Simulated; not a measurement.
# FK, PBE: a self-consistent calculation at fixed positions

Program: an electronic-structure code (development build), plane waves with its own PAW datasets. The system is an isolated atom, molecule or cluster in a periodic box.

## Input

Lengths are in Å, energies in eV and positions fractional. Keys for the starting density, mixing and convergence are left out.

```yaml
crystal:
  lattice:
    - [13.637169, 0.0, 0.0]
    - [0.0, 9.84304, 0.0]
    - [0.0, 0.0, 10.663904]
  atoms:
    - { symbol: F, position: [0.269101, 0.611553, 0.601766] }
    - { symbol: K, position: [0.514786, 0.682979, 0.690855] }
kpoints:
  mp_grid: { grid: [1, 1, 1], shift: [0.0, 0.0, 0.0] }
magnetization:
  spin_polarized: false
scf:
  occupations: { method: fermi_dirac }
  lower_state_search: "off"
hamiltonian:
  pseudopotentials: { kind: paw }
  xc: pbe
basis:
  ecutwfc: 420
```

## Result

- Free energy: -2344.9461 eV per cell, -1172.4730 eV per atom (its zero depends on the PAW datasets)
- Energy extrapolated to zero smearing: -2344.9218 eV per cell
- Valence electrons: 16
- k-points at the start of the run: 1
- Spin: not polarised

Electrons near each atom are the smooth valence density's integral over a sphere (radii in Å: F 0.96, K 1.40). The spheres may overlap, only waves up to 11 Å⁻¹ are summed, and the values aren't ionic charges.

| Atom | Electrons |
|---|---|
| F 1 | 6.56 |
| K 2 | 7.75 |

Long-wave Fourier components of the smooth valence density, as its integral over the cell times exp(-iG·r), in electrons:

| h k l | d, Å | Re | Im |
|---|---|---|---|
| 1 0 0 | 13.637 | -8.87 | -6.88 |
| 0 0 1 | 10.664 | -8.93 | 11.8 |
| 0 1 0 | 9.843 | -8.94 | 12.0 |
| 1 0 1 | 8.400 | 7.25 | -1.97 |
| 1 0 -1 | 8.400 | -0.24 | 13.3 |
| 1 1 0 | 7.981 | 7.88 | -2.16 |
| 1 -1 0 | 7.981 | -0.30 | 12.8 |
| 0 1 1 | 7.233 | -3.59 | -12.4 |
| 0 1 -1 | 7.233 | 14.8 | -0.08 |
| 2 0 0 | 6.819 | 0.21 | 0.41 |
| 1 1 1 | 6.390 | -1.56 | 3.94 |
| 1 1 -1 | 6.390 | -8.61 | -6.73 |
| 1 -1 1 | 6.390 | -7.67 | -6.12 |
| 1 -1 -1 | 6.390 | 11.4 | -8.13 |

This state isn't known to be the ground state.
